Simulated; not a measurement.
# Cu2Bi2S2, a composed functional: a self-consistent calculation at fixed positions

Program: an electronic-structure code (development build), plane waves with its own PAW datasets. The cell is a known structure type with other elements put in, at an estimated volume. It was generated, and needn't be a real material.

## Input

Lengths are in Å, energies in eV and positions fractional. Keys for the starting density, mixing and convergence are left out.

```yaml
crystal:
  lattice:
    - [4.97356944, 0.0, 0.0]
    - [0.0, 5.97277323, 0.0]
    - [0.0, 0.0, 3.68246244]
  atoms:
    - { symbol: Cu, position: [0.2806, 0.0, 0.0], spin: 1.0 }
    - { symbol: Cu, position: [0.7194, 0.5, 0.5], spin: 1.0 }
    - { symbol: Bi, position: [0.0412, 0.374, 0.0], spin: 0.0 }
    - { symbol: Bi, position: [0.9588, 0.874, 0.5], spin: 0.0 }
    - { symbol: S, position: [0.454, 0.6337, 0.0], spin: 0.0 }
    - { symbol: S, position: [0.546, 0.1337, 0.5], spin: 0.0 }
kpoints:
  mp_grid: { grid: [2, 2, 3], shift: [0, 0, 0] }
magnetization:
  spin_polarized: true
scf:
  occupations: { method: gaussian, width: 0.2188 }
hamiltonian:
  pseudopotentials: { kind: paw }
  xc:
    exchange: pbe
    correlation: pbe
    exx: { coeff: 0.481, omega: 0.162 }
basis:
  ecutwfc: 420
```

## Result

The hybrid ran on the mesh above. Its free energy and density were then corrected to a 4×3×5 mesh, by adding the change that a PBE run showed between the two meshes.

- Free energy: -39860.5479 eV per cell, -6643.4246 eV per atom (its zero depends on the PAW datasets)
- Valence electrons: 80
- k-points at the start of the run: 8
- Spin: collinear, with every site's spin moment under 0.01 μB

Electrons near each atom are the smooth valence density's integral over a sphere (radii in Å: Cu 1.40, Bi 1.40, S 1.32). The spheres may overlap, only waves up to 11 Å⁻¹ are summed, and the values aren't ionic charges.

| Atom | Electrons |
|---|---|
| Cu 1 | 19.00 |
| Cu 2 | 19.00 |
| Bi 3 | 12.93 |
| Bi 4 | 12.93 |
| S 5 | 5.45 |
| S 6 | 5.45 |

Long-wave Fourier components of the smooth valence density, as its integral over the cell times exp(-iG·r), in electrons:

| h k l | d, Å | Re | Im |
|---|---|---|---|
| 1 0 0 | 4.974 | 7.10 | 0.00 |
| 1 1 0 | 3.822 | -2.00 | -26.6 |
| 1 -1 0 | 3.822 | 2.00 | -26.6 |
| 0 1 1 | 3.135 | 14.6 | -7.50 |
| 0 1 -1 | 3.135 | 14.6 | -7.50 |
| 0 2 0 | 2.986 | 28.5 | 10.4 |
| 1 0 1 | 2.959 | 0.00 | -34.1 |
| 1 0 -1 | 2.959 | 0.00 | -34.1 |
| 1 1 1 | 2.652 | -11.8 | -12.3 |
| 1 1 -1 | 2.652 | -11.8 | -12.3 |
| 1 -1 1 | 2.652 | -11.8 | 12.3 |
| 1 -1 -1 | 2.652 | -11.8 | 12.3 |
| 1 2 0 | 2.560 | -4.85 | 16.2 |
| 1 -2 0 | 2.560 | -4.85 | -16.2 |

This state isn't known to be the ground state.
